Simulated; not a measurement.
# Pd2I4, PBE: a self-consistent calculation at fixed positions

Program: an electronic-structure code (development build), plane waves with its own PAW datasets. The cell is a known structure type with other elements put in, then strained and with its atoms displaced. It was generated, and needn't be a real material.

## Input

Lengths are in Å, energies in eV and positions fractional. Keys for the starting density, mixing and convergence are left out.

```yaml
crystal:
  lattice:
    - [-3.953941, 3.927849, 3.22992]
    - [3.916346, -3.819886, 3.05995]
    - [3.724957, 3.590902, -3.10385]
  atoms:
    - { symbol: Pd, position: [0.239089, 0.269693, 0.01735] }
    - { symbol: Pd, position: [0.675946, 0.709088, 0.895487] }
    - { symbol: I, position: [0.631421, 0.189626, 0.799351] }
    - { symbol: I, position: [0.243799, 0.41497, 0.461567] }
    - { symbol: I, position: [0.333233, 0.893372, 0.174478] }
    - { symbol: I, position: [0.857626, 0.680551, 0.565255] }
kpoints:
  mp_grid: { grid: [4, 4, 4], shift: [0.5, 0.0, 0.0] }
magnetization:
  spin_polarized: false
scf:
  occupations: { method: fermi_dirac }
  lower_state_search: "off"
hamiltonian:
  pseudopotentials: { kind: paw }
  xc: pbe
basis:
  ecutwfc: 420
```

## Result

- Free energy: -43995.1372 eV per cell, -7332.5229 eV per atom (its zero depends on the PAW datasets)
- Energy extrapolated to zero smearing: -43995.0113 eV per cell
- Valence electrons: 104
- k-points at the start of the run: 32
- Spin: not polarised

Electrons near each atom are the smooth valence density's integral over a sphere (radii in Å: Pd 1.40, I 1.40). The spheres may overlap, only waves up to 11 Å⁻¹ are summed, and the values aren't ionic charges.

| Atom | Electrons |
|---|---|
| Pd 1 | 17.00 |
| Pd 2 | 17.12 |
| I 3 | 14.97 |
| I 4 | 15.09 |
| I 5 | 14.96 |
| I 6 | 15.02 |

Long-wave Fourier components of the smooth valence density, as the integral over the cell of the density times exp(-iG·r), in electrons:

| h k l | d, Å | Re | Im |
|---|---|---|---|
| 1 -1 0 | 5.519 | 17.1 | -4.40 |
| 0 0 1 | 5.197 | 11.8 | 10.8 |
| 1 0 0 | 4.901 | -12.7 | -6.37 |
| 1 0 -1 | 4.877 | 18.8 | 0.51 |
| 0 1 0 | 4.828 | -7.38 | 0.77 |
| 0 1 -1 | 4.742 | 15.5 | -1.61 |
| 1 -1 -1 | 3.815 | -0.75 | -5.59 |
| 1 -1 1 | 3.753 | 10.2 | 7.63 |
| 1 1 -1 | 3.143 | 9.89 | -14.3 |
| 2 -1 -1 | 3.082 | -23.8 | 1.22 |
| 2 -1 0 | 3.071 | 25.6 | -3.35 |
| 1 -2 0 | 3.018 | -32.7 | -13.2 |
| 1 -2 1 | 2.981 | 28.2 | 11.9 |
| 1 0 1 | 2.945 | -41.3 | -5.28 |

This state isn't known to be the ground state.
